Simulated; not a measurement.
# Ag2Al2O4, Hartree-Fock: a self-consistent calculation at fixed positions

Program: an electronic-structure code (development build), plane waves with its own PAW datasets. The cell is strained, with displaced atoms. It was generated, and needn't be a real material. It carries a charge of -2 e.

## Input

Lengths are in Å, energies in eV and positions fractional. Keys for the starting density, mixing and convergence are left out.

```yaml
crystal:
  lattice:
    - [2.886787, 0.058703, 0.04475]
    - [-1.392555, 2.570945, 0.020935]
    - [0.175829, 0.196498, 11.407408]
  atoms:
    - { symbol: Ag, position: [0.228997, 0.588617, 0.255937] }
    - { symbol: Ag, position: [0.66585, 0.277659, 0.756229] }
    - { symbol: Al, position: [0.100679, 0.998083, 0.996624] }
    - { symbol: Al, position: [0.043703, 0.963452, 0.494661] }
    - { symbol: O, position: [0.308063, 0.681343, 0.074705] }
    - { symbol: O, position: [0.636568, 0.33659, 0.560454] }
    - { symbol: O, position: [0.383011, 0.653694, 0.417782] }
    - { symbol: O, position: [0.60714, 0.313761, 0.929738] }
kpoints:
  mp_grid: { grid: [5, 5, 1], shift: [0, 0, 0] }
magnetization:
  spin_polarized: false
scf:
  occupations: { method: fermi_dirac }
hamiltonian:
  pseudopotentials: { kind: paw }
  xc: hf
total_charge: -2
basis:
  ecutwfc: 420
```

## Result

The hybrid ran on the mesh above. Its free energy and density were then corrected to a 7×7×2 mesh, by adding the change that a PBE run showed between the two meshes.

- Free energy: -18327.2604 eV per cell, -2290.9075 eV per atom (its zero depends on the PAW datasets)
- Valence electrons: 70
- k-points at the start of the run: 13
- Spin: not polarised

Electrons near each atom are the smooth valence density's integral over a sphere (radii in Å: Ag 1.40, Al 1.40, O 0.95). The spheres may overlap, only waves up to 11 Å⁻¹ are summed, and the values aren't ionic charges.

| Atom | Electrons |
|---|---|
| Ag 1 | 18.80 |
| Ag 2 | 18.62 |
| Al 3 | 5.65 |
| Al 4 | 4.42 |
| O 5 | 6.13 |
| O 6 | 6.12 |
| O 7 | 6.14 |
| O 8 | 6.22 |

Long-wave Fourier components of the smooth valence density, as the integral over the cell of the density times exp(-iG·r), in electrons:

| h k l | d, Å | Re | Im |
|---|---|---|---|
| 0 0 1 | 11.399 | 0.02 | -0.86 |
| 0 0 2 | 5.699 | -16.2 | 3.46 |
| 0 0 3 | 3.800 | -0.23 | -0.66 |
| 0 0 4 | 2.850 | 21.3 | -4.05 |
| 0 1 0 | 2.598 | -19.2 | -5.41 |
| 1 0 0 | 2.564 | -14.6 | -2.65 |
| 0 1 1 | 2.551 | 24.5 | 7.50 |
| 1 0 1 | 2.525 | -25.3 | -8.19 |
| 0 1 -1 | 2.515 | -21.6 | -8.33 |
| 1 -1 0 | 2.481 | -20.8 | 0.19 |
| 1 0 -1 | 2.479 | 25.9 | 6.20 |
| 1 -1 1 | 2.429 | 19.3 | -2.28 |
| 1 -1 -1 | 2.419 | -23.2 | -0.70 |
| 0 1 2 | 2.394 | 7.22 | 2.65 |

This state isn't known to be the ground state.
